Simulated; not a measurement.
# B, a composed functional: a self-consistent calculation at fixed positions

Program: an electronic-structure code (development build), plane waves with its own PAW datasets. The system is an isolated atom, molecule or cluster in a periodic box.

## Input

Lengths are in Å, energies in eV and positions fractional. Keys for the starting density, mixing and convergence are left out.

```yaml
crystal:
  lattice:
    - [10.564532, 0.0, 0.0]
    - [0.0, 10.356042, 0.0]
    - [0.0, 0.0, 10.779755]
  atoms:
    - { symbol: B, position: [0.5, 0.5, 0.5], spin: 1.0 }
kpoints:
  mp_grid: { grid: [1, 1, 1], shift: [0.0, 0.0, 0.0] }
magnetization:
  spin_polarized: true
scf:
  occupations: { method: methfessel_paxton, width: 0.0323 }
hamiltonian:
  pseudopotentials: { kind: paw }
  xc: { exchange: r2scan, correlation: pbesol }
basis:
  ecutwfc: 500
```

## Result

- Free energy: -150.9868 eV per cell, -150.9868 eV per atom (its zero depends on the PAW datasets)
- Energy extrapolated to zero smearing: -150.9868 eV per cell
- Valence electrons: 3
- k-points at the start of the run: 1 (the crystal's symmetry wasn't imposed)
- Spin: collinear
- Total spin moment of the cell: about 1.0 μB

Electrons near each atom are the smooth valence density's integral over a sphere (radii in Å: B 1.15). The spheres may overlap, only waves up to 11 Å⁻¹ are summed, and the values aren't ionic charges. The spin moments are the program's own, from other spheres that don't overlap.

| Atom | Electrons | Spin moment, μB |
|---|---|---|
| B 1 | 1.89 | 1.00 |

Long-wave Fourier components of the smooth valence density, as its integral over the cell times exp(-iG·r), in electrons:

| h k l | d, Å | Re | Im |
|---|---|---|---|
| 0 0 1 | 10.780 | -2.75 | 0.00 |
| 1 0 0 | 10.565 | -2.80 | 0.00 |
| 0 1 0 | 10.356 | -2.73 | 0.00 |
| 1 0 1 | 7.545 | 2.57 | 0.00 |
| 1 0 -1 | 7.545 | 2.57 | 0.00 |
| 0 1 1 | 7.468 | 2.41 | 0.00 |
| 0 1 -1 | 7.468 | 2.61 | 0.00 |
| 1 1 0 | 7.395 | 2.55 | 0.00 |
| 1 -1 0 | 7.395 | 2.55 | 0.00 |
| 1 1 1 | 6.098 | -2.25 | 0.00 |
| 1 1 -1 | 6.098 | -2.44 | 0.00 |
| 1 -1 1 | 6.098 | -2.44 | 0.00 |
| 1 -1 -1 | 6.098 | -2.25 | 0.00 |
| 0 0 2 | 5.390 | 2.14 | 0.00 |

This state isn't known to be the ground state.
